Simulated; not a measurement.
# Si3LaCo, a composed functional +U: a self-consistent calculation at fixed positions

Program: an electronic-structure code (development build), plane waves with its own PAW datasets. The cell is a known structure type with other elements put in, then strained and with its atoms displaced. It was generated, and needn't be a real material.

## Input

Lengths are in Å, energies in eV and positions fractional. Keys for the starting density, mixing and convergence are left out.

```yaml
crystal:
  lattice:
    - [0.027119, 4.297132, 0.138272]
    - [4.277284, 0.027119, 0.030633]
    - [2.117453, 2.00528, -4.719609]
  atoms:
    - { symbol: Si, position: [0.733406, 0.771863, 0.457819] }
    - { symbol: La, position: [0.35156, 0.344578, 0.305287] }
    - { symbol: Si, position: [0.610907, 0.10224, 0.781904] }
    - { symbol: Si, position: [0.12999, 0.591106, 0.790897] }
    - { symbol: Co, position: [0.974001, 0.029389, 0.976313] }
kpoints:
  mp_grid: { grid: [5, 5, 4], shift: [0.5, 0.0, 0.5] }
magnetization:
  spin_polarized: false
scf:
  occupations: { method: fermi_dirac, width: 0.1153 }
  lower_state_search: "off"
hamiltonian:
  pseudopotentials: { kind: paw }
  xc:
    exchange: { pbe: { weight: 1.0, kappa: 0.782, mu: 0.2621 } }
    correlation: { pbe: { weight: 1.0, beta: 0.0466 } }
  hubbard:
    projectors: all-electron-ortho-atomic
    sites: [{ species: La, l: f, u_eff: 7.73 }]
basis:
  ecutwfc: 420
```

## Result

- Free energy: -13383.5516 eV per cell, -2676.7103 eV per atom (its zero depends on the PAW datasets)
- Energy extrapolated to zero smearing: -13383.5075 eV per cell
- Valence electrons: 40
- k-points at the start of the run: 50
- Spin: not polarised

Electrons near each atom are the smooth valence density's integral over a sphere (radii in Å: Si 1.40, La 1.40, Co 1.39). The spheres may overlap, only waves up to 11 Å⁻¹ are summed, and the values aren't ionic charges.

| Atom | Electrons |
|---|---|
| Si 1 | 3.48 |
| La 2 | 8.26 |
| Si 3 | 3.55 |
| Si 4 | 3.46 |
| Co 5 | 17.20 |

Eigenvalues of the Hubbard occupation matrices (for one spin):

- La 2 4f: 0.00 0.00 0.01 0.01 0.01 0.01 0.01

Long-wave Fourier components of the smooth valence density, as its integral over the cell times exp(-iG·r), in electrons:

| h k l | d, Å | Re | Im |
|---|---|---|---|
| 0 0 1 | 4.796 | 11.2 | -0.32 |
| 1 0 0 | 4.014 | 10.2 | -0.65 |
| 0 1 0 | 3.926 | 10.9 | -5.67 |
| 0 1 1 | 3.886 | 11.1 | 2.24 |
| 1 0 1 | 3.825 | 11.2 | 7.10 |
| 1 1 1 | 3.047 | 15.6 | 1.93 |
| 1 -1 0 | 3.011 | 14.8 | 4.82 |
| 1 0 -1 | 2.647 | 14.6 | -1.40 |
| 1 1 0 | 2.639 | 9.75 | 4.06 |
| 1 -1 -1 | 2.592 | 9.78 | 6.45 |
| 0 1 -1 | 2.578 | 13.4 | -5.12 |
| 0 1 2 | 2.544 | 13.9 | 2.64 |
| 1 -1 1 | 2.510 | 8.03 | 1.68 |
| 1 1 2 | 2.509 | 9.22 | -0.72 |

This state isn't known to be the ground state.
